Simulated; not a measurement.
# Bi2V2O8, PBE: a self-consistent calculation at fixed positions

Program: an electronic-structure code (development build), plane waves with its own PAW datasets. The cell is disordered. It was generated, and needn't be a real material.

## Input

Lengths are in Å, energies in eV and positions fractional. Keys for the starting density, mixing and convergence are left out.

```yaml
crystal:
  lattice:
    - [5.017573, -0.247587, 0.233399]
    - [1.235298, 5.754918, -0.482484]
    - [-0.911937, -1.111394, 5.86783]
  atoms:
    - { symbol: Bi, position: [0.071241, 0.692869, 0.9823] }
    - { symbol: Bi, position: [0.135878, 0.135473, 0.809427] }
    - { symbol: V, position: [0.626435, 0.539081, 0.203717] }
    - { symbol: V, position: [0.411358, 0.084061, 0.279065] }
    - { symbol: O, position: [0.838729, 0.789116, 0.632825] }
    - { symbol: O, position: [0.681961, 0.478819, 0.598635] }
    - { symbol: O, position: [0.650774, 0.103687, 0.671327] }
    - { symbol: O, position: [0.449651, 0.410291, 0.788738] }
    - { symbol: O, position: [0.53664, 0.764248, 0.822193] }
    - { symbol: O, position: [0.905189, 0.205419, 0.423171] }
    - { symbol: O, position: [0.07292, 0.879685, 0.407741] }
    - { symbol: O, position: [0.831614, 0.106083, 0.095077] }
kpoints:
  mp_grid: { grid: [4, 3, 3], shift: [0.0, 0.0, 0.0] }
magnetization:
  spin_polarized: false
scf:
  occupations: { method: fermi_dirac }
  lower_state_search: "off"
hamiltonian:
  pseudopotentials: { kind: paw }
  xc: pbe
basis:
  ecutwfc: 420
```

## Result

- Free energy: -35128.6403 eV per cell, -2927.3867 eV per atom (its zero depends on the PAW datasets)
- Energy extrapolated to zero smearing: -35128.3882 eV per cell
- Valence electrons: 104
- k-points at the start of the run: 19
- Spin: not polarised

Electrons near each atom are the smooth valence density's integral over a sphere (radii in Å: Bi 1.40, V 1.40, O 0.95). The spheres may overlap, only waves up to 11 Å⁻¹ are summed, and the values aren't ionic charges.

| Atom | Electrons |
|---|---|
| Bi 1 | 12.69 |
| Bi 2 | 12.59 |
| V 3 | 11.47 |
| V 4 | 11.46 |
| O 5 | 5.32 |
| O 6 | 5.30 |
| O 7 | 5.35 |
| O 8 | 5.41 |
| O 9 | 5.32 |
| O 10 | 5.31 |
| O 11 | 5.39 |
| O 12 | 5.43 |

Long-wave Fourier components of the smooth valence density, as its integral over the cell times exp(-iG·r), in electrons:

| h k l | d, Å | Re | Im |
|---|---|---|---|
| 0 0 1 | 5.773 | 5.76 | 4.78 |
| 0 1 0 | 5.600 | 8.53 | -1.64 |
| 1 0 0 | 4.960 | 0.23 | 7.01 |
| 0 1 -1 | 4.736 | -5.42 | 8.13 |
| 1 1 0 | 3.990 | 9.02 | -4.83 |
| 1 0 -1 | 3.866 | 0.66 | -14.2 |
| 1 1 -1 | 3.734 | 4.00 | 6.91 |
| 1 0 1 | 3.666 | 5.39 | -4.30 |
| 0 1 1 | 3.553 | -6.61 | 5.80 |
| 1 -1 0 | 3.486 | 11.8 | -15.1 |
| 1 -1 1 | 3.182 | -10.7 | 12.3 |
| 1 1 1 | 2.963 | -3.86 | 1.17 |
| 0 1 -2 | 2.920 | -5.62 | 2.38 |
| 0 0 2 | 2.886 | -14.2 | 2.18 |

This state isn't known to be the ground state.
